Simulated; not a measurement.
# Cu2Ga2Se4, r2SCAN +U: a self-consistent calculation at fixed positions

Program: an electronic-structure code (development build), plane waves with its own PAW datasets. The cell is a slab in vacuum. It was generated, and needn't be a real material.

## Input

Lengths are in Å, energies in eV and positions fractional. Keys for the starting density, mixing and convergence are left out.

```yaml
crystal:
  lattice:
    - [5.488405, 0.0, 0.0]
    - [2.526573, 6.143974, 0.0]
    - [0.0, 0.0, 21.65734413]
  atoms:
    - { symbol: Cu, position: [0.908166, 0.111491, 0.45755573], spin: 1.0 }
    - { symbol: Cu, position: [0.238619, 0.496442, 0.39247656], spin: 1.0 }
    - { symbol: Ga, position: [0.325188, 0.328724, 0.57976123] }
    - { symbol: Ga, position: [0.609382, 0.702388, 0.51587851] }
    - { symbol: Se, position: [0.045225, 0.413593, 0.48565042] }
    - { symbol: Se, position: [0.72233, 0.01022, 0.54834355] }
    - { symbol: Se, position: [0.450604, 0.601504, 0.60752344] }
    - { symbol: Se, position: [0.339787, 0.81499, 0.42756218] }
kpoints:
  mp_grid: { grid: [4, 3, 1], shift: [0.5, 0.0, 0.0] }
magnetization:
  spin_polarized: true
scf:
  occupations: { method: fermi_dirac }
hamiltonian:
  pseudopotentials: { kind: paw }
  xc: r2scan
  hubbard:
    projectors: all-electron-ortho-atomic
    sites: [{ species: Cu, l: d, u_eff: 3.53 }]
efield:
  axis: 3
  dipole_correction: true
  amplitude: -0.025
basis:
  ecutwfc: 500
```

## Result

- Free energy: -42755.3088 eV per cell, -5344.4136 eV per atom (its zero depends on the PAW datasets)
- Energy extrapolated to zero smearing: -42755.3028 eV per cell
- Valence electrons: 128
- k-points at the start of the run: 6
- Spin: collinear, with every site's spin moment under 0.01 μB

Electrons near each atom are the smooth valence density's integral over a sphere (radii in Å: Cu 1.40, Ga 1.40, Se 1.40). The spheres may overlap, only waves up to 11 Å⁻¹ are summed, and the values aren't ionic charges.

| Atom | Electrons |
|---|---|
| Cu 1 | 18.32 |
| Cu 2 | 18.17 |
| Ga 3 | 11.97 |
| Ga 4 | 12.12 |
| Se 5 | 15.11 |
| Se 6 | 15.04 |
| Se 7 | 15.11 |
| Se 8 | 15.04 |

Long-wave Fourier components of the smooth valence density, as its integral over the cell times exp(-iG·r), in electrons:

| h k l | d, Å | Re | Im |
|---|---|---|---|
| 0 0 1 | 21.657 | -115 | -3.02 |
| 0 0 2 | 10.829 | 79.8 | 5.57 |
| 0 0 3 | 7.219 | -36.8 | -7.16 |
| 0 1 0 | 6.144 | -16.7 | 2.87 |
| 0 1 1 | 5.911 | 11.9 | -1.18 |
| 0 1 -1 | 5.911 | 10.6 | -1.34 |
| 0 0 4 | 5.414 | 0.25 | 7.47 |
| 0 1 2 | 5.344 | 0.69 | -2.32 |
| 0 1 -2 | 5.344 | 3.56 | -2.96 |
| 1 0 0 | 5.076 | -7.79 | -16.6 |
| 1 1 0 | 4.944 | 11.1 | 7.95 |
| 1 0 1 | 4.942 | -6.97 | -4.00 |
| 1 0 -1 | 4.942 | 15.2 | 25.0 |
| 1 1 1 | 4.820 | -8.01 | -6.10 |

This state isn't known to be the ground state.
